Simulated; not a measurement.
# MnAuSb, a composed functional: a self-consistent calculation at fixed positions

Program: an electronic-structure code (development build), plane waves with its own PAW datasets. The cell is strained, with displaced atoms. It was generated, and needn't be a real material.

## Input

Lengths are in Å, energies in eV and positions fractional. Keys for the starting density, mixing and convergence are left out.

```yaml
crystal:
  lattice:
    - [0.022052, 3.12695, 3.104382]
    - [3.161982, -0.006165, 3.132599]
    - [3.156247, 3.149431, -0.000429]
  atoms:
    - { symbol: Mn, position: [0.505763, 0.502606, 0.485029], spin: 4.5 }
    - { symbol: Au, position: [0.212974, 0.263686, 0.242665], spin: 0.0 }
    - { symbol: Sb, position: [0.99373, 0.015699, 0.997284], spin: 0.0 }
kpoints:
  mp_grid: { grid: [3, 3, 3], shift: [0, 0, 0] }
magnetization:
  spin_polarized: true
scf:
  occupations: { method: fermi_dirac }
hamiltonian:
  pseudopotentials: { kind: paw }
  xc:
    exchange: pbe
    correlation: pbe
    exx: [{ coeff: 0.314, omega: 0.837 }, { coeff: 0.065 }]
basis:
  ecutwfc: 420
```

## Result

The hybrid ran on the mesh above. Its free energy and density were then corrected to a 5×5×5 mesh, by adding the change that a PBE run showed between the two meshes.

- Free energy: -23539.6581 eV per cell, -7846.5527 eV per atom (its zero depends on the PAW datasets)
- Valence electrons: 49
- k-points at the start of the run: 14
- Spin: collinear
- Total spin moment of the cell: about 5.2 μB

Electrons near each atom are the smooth valence density's integral over a sphere (radii in Å: Mn 1.40, Au 1.40, Sb 1.40). The spheres may overlap, only waves up to 11 Å⁻¹ are summed, and the values aren't ionic charges. The spin moments are the program's own, from other spheres that don't overlap.

| Atom | Electrons | Spin moment, μB |
|---|---|---|
| Mn 1 | 14.01 | 4.25 |
| Au 2 | 18.19 | 0.05 |
| Sb 3 | 13.29 | 0.02 |

Long-wave Fourier components of the smooth valence density, as its integral over the cell times exp(-iG·r), in electrons:

| h k l | d, Å | Re | Im |
|---|---|---|---|
| 0 1 0 | 3.637 | -2.38 | -14.3 |
| 0 0 1 | 3.628 | -0.49 | -14.4 |
| 1 1 1 | 3.627 | -3.78 | 12.4 |
| 1 0 0 | 3.593 | 1.95 | -12.3 |
| 0 1 1 | 3.148 | 7.58 | 0.57 |
| 1 0 1 | 3.141 | 8.06 | -2.23 |
| 1 1 0 | 3.119 | 7.71 | -2.88 |
| 1 1 2 | 2.229 | 23.0 | 2.95 |
| 1 2 1 | 2.225 | 23.1 | 0.18 |
| 0 1 -1 | 2.223 | 23.0 | -2.77 |
| 1 -1 0 | 2.218 | 22.6 | 3.32 |
| 1 0 -1 | 2.206 | 22.8 | 0.59 |
| 2 1 1 | 2.203 | 22.2 | 3.41 |
| 1 2 2 | 1.902 | -0.76 | -7.80 |

This state isn't known to be the ground state.
